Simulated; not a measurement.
# O8Si2Hg4, r2SCAN: a self-consistent calculation at fixed positions

Program: an electronic-structure code (development build), plane waves with its own PAW datasets. The cell is a known structure type with other elements put in, at an estimated volume. It was generated, and needn't be a real material.

## Input

Lengths are in Å, energies in eV and positions fractional. Keys for the starting density, mixing and convergence are left out.

```yaml
crystal:
  lattice:
    - [-3.262287, 5.235073, 0.0]
    - [3.262287, 0.0, 5.674294]
    - [3.262287, 5.235073, 0.0]
  atoms:
    - { symbol: O, position: [0.2911, 0.084, 0.1729] }
    - { symbol: O, position: [0.7929, 0.084, 0.2431] }
    - { symbol: O, position: [0.2431, 0.416, 0.7929] }
    - { symbol: O, position: [0.1729, 0.416, 0.2911] }
    - { symbol: O, position: [0.7089, 0.916, 0.8271] }
    - { symbol: O, position: [0.2071, 0.916, 0.7569] }
    - { symbol: O, position: [0.7569, 0.584, 0.2071] }
    - { symbol: O, position: [0.8271, 0.584, 0.7089] }
    - { symbol: Si, position: [0.125, 0.25, 0.125] }
    - { symbol: Si, position: [0.875, 0.75, 0.875] }
    - { symbol: Hg, position: [0.4472, 0.25, 0.4472] }
    - { symbol: Hg, position: [0.8028, 0.25, 0.8028] }
    - { symbol: Hg, position: [0.5528, 0.75, 0.5528] }
    - { symbol: Hg, position: [0.1972, 0.75, 0.1972] }
kpoints:
  mp_grid: { grid: [4, 3, 4], shift: [0.5, 0.5, 0.5] }
magnetization:
  spin_polarized: false
scf:
  occupations: { method: fermi_dirac }
  lower_state_search: "off"
hamiltonian:
  pseudopotentials: { kind: paw }
  xc: r2scan
basis:
  ecutwfc: 500
```

## Result

- Free energy: -61137.1831 eV per cell, -4366.9416 eV per atom (its zero depends on the PAW datasets)
- Energy extrapolated to zero smearing: -61137.1831 eV per cell
- Valence electrons: 136
- k-points at the start of the run: 16
- Spin: not polarised

Electrons near each atom are the smooth valence density's integral over a sphere (radii in Å: O 0.95, Si 1.40, Hg 1.40). The spheres may overlap, only waves up to 11 Å⁻¹ are summed, and the values aren't ionic charges.

| Atom | Electrons |
|---|---|
| O 1 | 5.76 |
| O 2 | 5.76 |
| O 3 | 5.76 |
| O 4 | 5.76 |
| O 5 | 5.76 |
| O 6 | 5.76 |
| O 7 | 5.76 |
| O 8 | 5.76 |
| Si 9 | 5.59 |
| Si 10 | 5.59 |
| Hg 11 | 18.61 |
| Hg 12 | 18.61 |
| Hg 13 | 18.61 |
| Hg 14 | 18.61 |

Long-wave Fourier components of the smooth valence density, as its integral over the cell times exp(-iG·r), in electrons:

| h k l | d, Å | Re | Im |
|---|---|---|---|
| 0 0 1 | 4.977 | -11.6 | 0.00 |
| 0 1 1 | 4.977 | 11.6 | 0.00 |
| 1 0 0 | 4.977 | -11.6 | 0.00 |
| 1 -1 0 | 4.977 | -11.6 | 0.00 |
| 1 1 1 | 3.848 | 28.6 | 0.00 |
| 1 -1 1 | 3.848 | -28.6 | 0.00 |
| 1 1 0 | 3.124 | 1.78 | 0.00 |
| 1 -2 0 | 3.124 | 1.78 | 0.00 |
| 0 1 -1 | 3.124 | -1.78 | 0.00 |
| 0 2 1 | 3.124 | 1.78 | 0.00 |
| 2 0 1 | 2.970 | -38.3 | 0.00 |
| 2 -1 1 | 2.970 | 38.3 | 0.00 |
| 1 0 2 | 2.970 | -38.3 | 0.00 |
| 1 1 2 | 2.970 | -38.3 | 0.00 |

This state isn't known to be the ground state.
